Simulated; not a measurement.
# Au15, a composed functional: a self-consistent calculation at fixed positions

Program: an electronic-structure code (development build), plane waves with its own PAW datasets. The cell is a slab in vacuum. It was generated, and needn't be a real material.

## Input

Lengths are in Å, energies in eV and positions fractional. Keys for the starting density, mixing and convergence are left out.

```yaml
crystal:
  lattice:
    - [2.965494, 0.0, 0.0]
    - [-1.453273, 2.547878, 0.0]
    - [0.0, 0.0, 42.817658]
  atoms:
    - { symbol: Au, position: [0.235948, 0.898559, 0.027783] }
    - { symbol: Au, position: [0.542995, 0.494486, 0.083979] }
    - { symbol: Au, position: [0.796332, 0.122061, 0.138406] }
    - { symbol: Au, position: [0.169892, 0.794724, 0.196392] }
    - { symbol: Au, position: [0.616732, 0.498493, 0.249045] }
    - { symbol: Au, position: [0.881731, 0.085566, 0.307819] }
    - { symbol: Au, position: [0.183124, 0.741015, 0.361006] }
    - { symbol: Au, position: [0.629196, 0.451087, 0.41448] }
    - { symbol: Au, position: [0.902661, 0.045008, 0.470895] }
    - { symbol: Au, position: [0.272443, 0.709286, 0.5234] }
    - { symbol: Au, position: [0.659365, 0.419565, 0.582781] }
    - { symbol: Au, position: [0.941204, 0.986332, 0.639623] }
    - { symbol: Au, position: [0.166894, 0.553314, 0.692397] }
    - { symbol: Au, position: [0.634456, 0.289138, 0.750058] }
    - { symbol: Au, position: [0.997998, 0.870246, 0.807507] }
kpoints:
  mp_grid: { grid: [7, 7, 1], shift: [0.5, 0.0, 0.0] }
magnetization:
  spin_polarized: false
scf:
  occupations: { method: methfessel_paxton, width: 0.0958 }
  lower_state_search: "off"
hamiltonian:
  pseudopotentials: { kind: paw }
  xc: { exchange: b88, correlation: lyp }
basis:
  ecutwfc: 420
```

## Result

- Free energy: -197638.6182 eV per cell, -13175.9079 eV per atom (its zero depends on the PAW datasets)
- Energy extrapolated to zero smearing: -197638.6185 eV per cell
- Valence electrons: 285
- k-points at the start of the run: 25
- Spin: not polarised

Electrons near each atom are the smooth valence density's integral over a sphere (radii in Å: Au 1.40). The spheres may overlap, only waves up to 11 Å⁻¹ are summed, and the values aren't ionic charges.

| Atom | Electrons |
|---|---|
| Au 1 | 17.73 |
| Au 2 | 17.84 |
| Au 3 | 17.82 |
| Au 4 | 17.85 |
| Au 5 | 17.85 |
| Au 6 | 17.84 |
| Au 7 | 17.90 |
| Au 8 | 17.86 |
| Au 9 | 17.87 |
| Au 10 | 17.84 |
| Au 11 | 17.78 |
| Au 12 | 17.87 |
| Au 13 | 17.86 |
| Au 14 | 17.79 |
| Au 15 | 17.71 |

Long-wave Fourier components of the smooth valence density, as its integral over the cell times exp(-iG·r), in electrons:

| h k l | d, Å | Re | Im |
|---|---|---|---|
| 0 0 1 | 42.818 | -47.5 | -28.4 |
| 0 0 2 | 21.409 | -23.5 | -39.2 |
| 0 0 3 | 14.273 | 0.49 | -38.0 |
| 0 0 4 | 10.704 | 10.3 | -19.5 |
| 0 0 5 | 8.563 | 9.41 | -8.53 |
| 0 0 6 | 7.136 | 4.18 | -1.32 |
| 0 0 7 | 6.117 | -13.4 | -1.48 |
| 0 0 8 | 5.352 | -4.18 | -8.11 |
| 0 0 9 | 4.758 | 2.31 | -16.0 |
| 0 0 10 | 4.282 | 9.09 | -14.9 |
| 0 0 11 | 3.893 | -1.26 | -8.70 |
| 0 0 12 | 3.568 | 7.10 | 2.83 |
| 0 0 13 | 3.294 | -8.93 | 0.29 |
| 0 0 14 | 3.058 | -11.7 | -17.3 |

This state isn't known to be the ground state.
